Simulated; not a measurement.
# YbIn3, PBE: a self-consistent calculation at fixed positions

Program: an electronic-structure code (development build), plane waves with its own PAW datasets. The cell is strained, with displaced atoms. It was generated, and needn't be a real material.

## Input

Lengths are in Å, energies in eV and positions fractional. Keys for the starting density, mixing and convergence are left out.

```yaml
crystal:
  lattice:
    - [4.420739, -0.014025, -0.020234]
    - [-0.014025, 4.470217, 0.016355]
    - [-0.020234, 0.016355, 4.523987]
  atoms:
    - { symbol: Yb, position: [0.013092, 0.988722, 0.991878] }
    - { symbol: In, position: [0.984496, 0.497264, 0.514694] }
    - { symbol: In, position: [0.502285, 0.020784, 0.48918] }
    - { symbol: In, position: [0.55214, 0.534014, 0.967146] }
kpoints:
  mp_grid: { grid: [4, 4, 4], shift: [0.5, 0.0, 0.5] }
magnetization:
  spin_polarized: true
scf:
  occupations: { method: fermi_dirac, width: 0.0972 }
hamiltonian:
  pseudopotentials: { kind: paw }
  xc: pbe
basis:
  ecutwfc: 420
```

## Result

- Free energy: -30589.4063 eV per cell, -7647.3516 eV per atom (its zero depends on the PAW datasets)
- Energy extrapolated to zero smearing: -30589.3552 eV per cell
- Valence electrons: 63
- k-points at the start of the run: 32
- Spin: collinear, with every site's spin moment under 0.01 μB

Electrons near each atom are the smooth valence density's integral over a sphere (radii in Å: Yb 1.40, In 1.40). The spheres may overlap, only waves up to 11 Å⁻¹ are summed, and the values aren't ionic charges.

| Atom | Electrons |
|---|---|
| Yb 1 | 22.19 |
| In 2 | 11.59 |
| In 3 | 11.57 |
| In 4 | 11.60 |

Long-wave Fourier components of the smooth valence density, as the integral over the cell of the density times exp(-iG·r), in electrons:

| h k l | d, Å | Re | Im |
|---|---|---|---|
| 0 0 1 | 4.524 | 9.72 | 3.29 |
| 0 1 0 | 4.470 | 9.99 | 2.06 |
| 1 0 0 | 4.420 | 10.3 | 2.65 |
| 0 1 1 | 3.191 | 8.88 | 2.05 |
| 1 0 -1 | 3.176 | 10.1 | -0.35 |
| 0 1 -1 | 3.168 | 9.79 | 6.01 |
| 1 -1 0 | 3.153 | 8.81 | -5.03 |
| 1 0 1 | 3.147 | 8.98 | 0.85 |
| 1 1 0 | 3.133 | 7.95 | -3.99 |
| 1 -1 -1 | 2.601 | 33.8 | -3.64 |
| 1 1 -1 | 2.577 | 32.2 | -5.38 |
| 1 1 1 | 2.574 | 33.9 | -1.90 |
| 1 -1 1 | 2.573 | 34.0 | 0.20 |
| 0 0 2 | 2.262 | 29.4 | 3.35 |

This state isn't known to be the ground state.
